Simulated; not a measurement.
# MoS2, r2SCAN: a self-consistent calculation at fixed positions

Program: an electronic-structure code (development build), plane waves with its own PAW datasets. The cell matches entry 4124624 of the Crystallography Open Database, at 0.998 times its volume per atom.

## Input

Lengths are in Å, energies in eV and positions fractional. Keys for the starting density, mixing and convergence are left out.

```yaml
crystal:
  lattice:
    - [1.5842009, 0.91463996, 6.10998958]
    - [-1.5842009, 0.91463996, 6.10998958]
    - [0.0, -1.82927992, 6.10998958]
  atoms:
    - { symbol: Mo, position: [0.0, 0.0, 0.0] }
    - { symbol: S, position: [0.75, 0.75, 0.75] }
    - { symbol: S, position: [0.25, 0.25, 0.25] }
kpoints:
  mp_grid: { grid: [7, 7, 7], shift: [0.0, 0.0, 0.0] }
magnetization:
  spin_polarized: false
scf:
  occupations: { method: fermi_dirac }
  lower_state_search: "off"
hamiltonian:
  pseudopotentials: { kind: paw }
  xc: r2scan
basis:
  ecutwfc: 500
```

## Result

- Free energy: -6781.2437 eV per cell, -2260.4146 eV per atom (its zero depends on the PAW datasets)
- Energy extrapolated to zero smearing: -6781.2218 eV per cell
- Valence electrons: 26
- k-points at the start of the run: 44
- Spin: not polarised

Electrons near each atom are the smooth valence density's integral over a sphere (radii in Å: Mo 1.40, S 1.32). The spheres may overlap, only waves up to 11 Å⁻¹ are summed, and the values aren't ionic charges.

| Atom | Electrons |
|---|---|
| Mo 1 | 12.99 |
| S 2 | 5.54 |
| S 3 | 5.54 |

Long-wave Fourier components of the smooth valence density, as its integral over the cell times exp(-iG·r), in electrons:

| h k l | d, Å | Re | Im |
|---|---|---|---|
| 1 1 1 | 6.110 | 11.8 | 0.00 |
| 2 2 2 | 3.055 | 2.44 | 0.00 |
| 0 1 0 | 2.714 | 6.90 | 0.00 |
| 1 0 0 | 2.714 | 6.90 | 0.00 |
| 0 0 1 | 2.714 | 6.90 | 0.00 |
| 1 1 0 | 2.629 | 2.57 | 0.00 |
| 0 1 1 | 2.629 | 2.57 | 0.00 |
| 1 0 1 | 2.629 | 2.57 | 0.00 |
| 1 2 1 | 2.354 | 8.67 | 0.00 |
| 2 1 1 | 2.354 | 8.67 | 0.00 |
| 1 1 2 | 2.354 | 8.67 | 0.00 |
| 2 2 1 | 2.197 | 5.01 | 0.00 |
| 1 2 2 | 2.197 | 5.01 | 0.00 |
| 2 1 2 | 2.197 | 5.01 | 0.00 |

This state isn't known to be the ground state.
